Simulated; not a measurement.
# O3BaZr, r2SCAN with spin-orbit coupling: a self-consistent calculation at fixed positions

Program: an electronic-structure code (development build), plane waves with its own PAW datasets. The cell matches entry 1532743 of the Crystallography Open Database, at 0.989 times its volume per atom.

## Input

Lengths are in Å, energies in eV and positions fractional. Keys for the starting density, mixing and convergence are left out.

```yaml
crystal:
  lattice:
    - [4.175293, 0.0, 0.0]
    - [0.0, 4.175293, 0.0]
    - [0.0, 0.0, 4.175293]
  atoms:
    - { symbol: O, position: [0.0, 0.5, 0.5] }
    - { symbol: O, position: [0.5, 0.0, 0.5] }
    - { symbol: O, position: [0.5, 0.5, 0.0] }
    - { symbol: Ba, position: [0.0, 0.0, 0.0] }
    - { symbol: Zr, position: [0.5, 0.5, 0.5] }
kpoints:
  mp_grid: { grid: [4, 4, 4], shift: [0.5, 0.5, 0.5] }
magnetization:
  noncollinear: true
  spin_orbit: true
scf:
  occupations: { method: gaussian, width: 0.1515 }
hamiltonian:
  pseudopotentials: { kind: paw_fr }
  xc: r2scan
basis:
  ecutwfc: 500
```

## Result

- Free energy: -11856.8854 eV per cell, -2371.3771 eV per atom (its zero depends on the PAW datasets)
- Energy extrapolated to zero smearing: -11856.8854 eV per cell
- Valence electrons: 40
- k-points at the start of the run: 4
- Spin: spinor wavefunctions, with every site's spin moment under 0.01 μB

Electrons near each atom are the smooth valence density's integral over a sphere (radii in Å: O 0.95, Ba 1.40, Zr 1.40). The spheres may overlap, only waves up to 11 Å⁻¹ are summed, and the values aren't ionic charges.

| Atom | Electrons |
|---|---|
| O 1 | 5.77 |
| O 2 | 5.77 |
| O 3 | 5.77 |
| Ba 4 | 7.37 |
| Zr 5 | 10.45 |

Long-wave Fourier components of the smooth valence density, as its integral over the cell times exp(-iG·r), in electrons:

| h k l | d, Å | Re | Im |
|---|---|---|---|
| 0 0 1 | 4.175 | -7.72 | 0.00 |
| 0 1 0 | 4.175 | -7.72 | 0.00 |
| 1 0 0 | 4.175 | -7.72 | 0.00 |
| 0 1 1 | 2.952 | 4.52 | 0.00 |
| 0 1 -1 | 2.952 | 4.52 | 0.00 |
| 1 0 1 | 2.952 | 4.52 | 0.00 |
| 1 0 -1 | 2.952 | 4.52 | 0.00 |
| 1 1 0 | 2.952 | 4.52 | 0.00 |
| 1 -1 0 | 2.952 | 4.52 | 0.00 |
| 1 1 1 | 2.411 | 9.14 | 0.00 |
| 1 1 -1 | 2.411 | 9.14 | 0.00 |
| 1 -1 1 | 2.411 | 9.14 | 0.00 |
| 1 -1 -1 | 2.411 | 9.14 | 0.00 |
| 0 0 2 | 2.088 | 14.4 | 0.00 |

This state isn't known to be the ground state.
